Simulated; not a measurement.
# S4Rb4Ta2, a composed functional: a self-consistent calculation at fixed positions

Program: an electronic-structure code (development build), plane waves with its own PAW datasets. The cell is a known structure type with other elements put in, then strained and with its atoms displaced. It was generated, and needn't be a real material.

## Input

Lengths are in Å, energies in eV and positions fractional. Keys for the starting density, mixing and convergence are left out.

```yaml
crystal:
  lattice:
    - [0.058911, -0.034087, 6.0916]
    - [7.017335, 0.021067, 0.066623]
    - [3.498654, 6.551289, -3.048064]
  atoms:
    - { symbol: S, position: [0.889734, 0.289018, 0.794623] }
    - { symbol: S, position: [0.113707, 0.707955, 0.211105] }
    - { symbol: S, position: [0.612112, 0.079267, 0.19115] }
    - { symbol: S, position: [0.393758, 0.913858, 0.793426] }
    - { symbol: Rb, position: [0.13868, 0.194376, 0.296859] }
    - { symbol: Rb, position: [0.851692, 0.805758, 0.701036] }
    - { symbol: Rb, position: [0.357826, 0.489137, 0.708715] }
    - { symbol: Rb, position: [0.637346, 0.521281, 0.288966] }
    - { symbol: Ta, position: [0.262174, 0.991531, 0.00682] }
    - { symbol: Ta, position: [0.750648, 0.001373, 0.001491] }
kpoints:
  mp_grid: { grid: [2, 2, 2], shift: [0, 0, 0] }
magnetization:
  spin_polarized: false
scf:
  occupations: { method: cold, width: 0.0182 }
hamiltonian:
  pseudopotentials: { kind: paw }
  xc:
    exchange: pbe
    correlation: pbe
    exx: [{ coeff: 0.184, omega: 0.588 }, { coeff: 0.107 }]
basis:
  ecutwfc: 420
```

## Result

The hybrid ran on the mesh above. Its free energy and density were then corrected to a 4×3×3 mesh, by adding the change that a PBE run showed between the two meshes.

- Free energy: -36556.2547 eV per cell, -3655.6255 eV per atom (its zero depends on the PAW datasets)
- Valence electrons: 86
- k-points at the start of the run: 8
- Spin: not polarised

Electrons near each atom are the smooth valence density's integral over a sphere (radii in Å: S 1.32, Rb 1.40, Ta 1.40). The spheres may overlap, only waves up to 11 Å⁻¹ are summed, and the values aren't ionic charges.

| Atom | Electrons |
|---|---|
| S 1 | 5.48 |
| S 2 | 5.50 |
| S 3 | 5.67 |
| S 4 | 5.50 |
| Rb 5 | 7.50 |
| Rb 6 | 7.50 |
| Rb 7 | 7.51 |
| Rb 8 | 7.52 |
| Ta 9 | 11.45 |
| Ta 10 | 11.54 |

Long-wave Fourier components of the smooth valence density, as its integral over the cell times exp(-iG·r), in electrons:

| h k l | d, Å | Re | Im |
|---|---|---|---|
| 0 0 1 | 6.523 | 20.1 | -0.50 |
| 0 1 1 | 6.195 | 19.3 | -0.49 |
| 0 1 0 | 6.164 | 18.6 | 1.13 |
| 1 0 -1 | 5.543 | -0.92 | 0.74 |
| 1 0 0 | 5.495 | -1.14 | 0.18 |
| 1 1 0 | 4.644 | 1.00 | -0.32 |
| 1 -1 -1 | 4.556 | -3.03 | 0.49 |
| 1 1 -1 | 3.791 | 4.60 | 0.31 |
| 1 1 1 | 3.775 | -4.52 | 0.02 |
| 1 -1 -2 | 3.757 | -4.86 | -1.03 |
| 1 -1 0 | 3.714 | 3.28 | 1.16 |
| 0 1 2 | 3.707 | 25.4 | -1.63 |
| 0 1 -1 | 3.686 | 24.0 | 0.34 |
| 1 0 -2 | 3.558 | -0.96 | -0.44 |

This state isn't known to be the ground state.
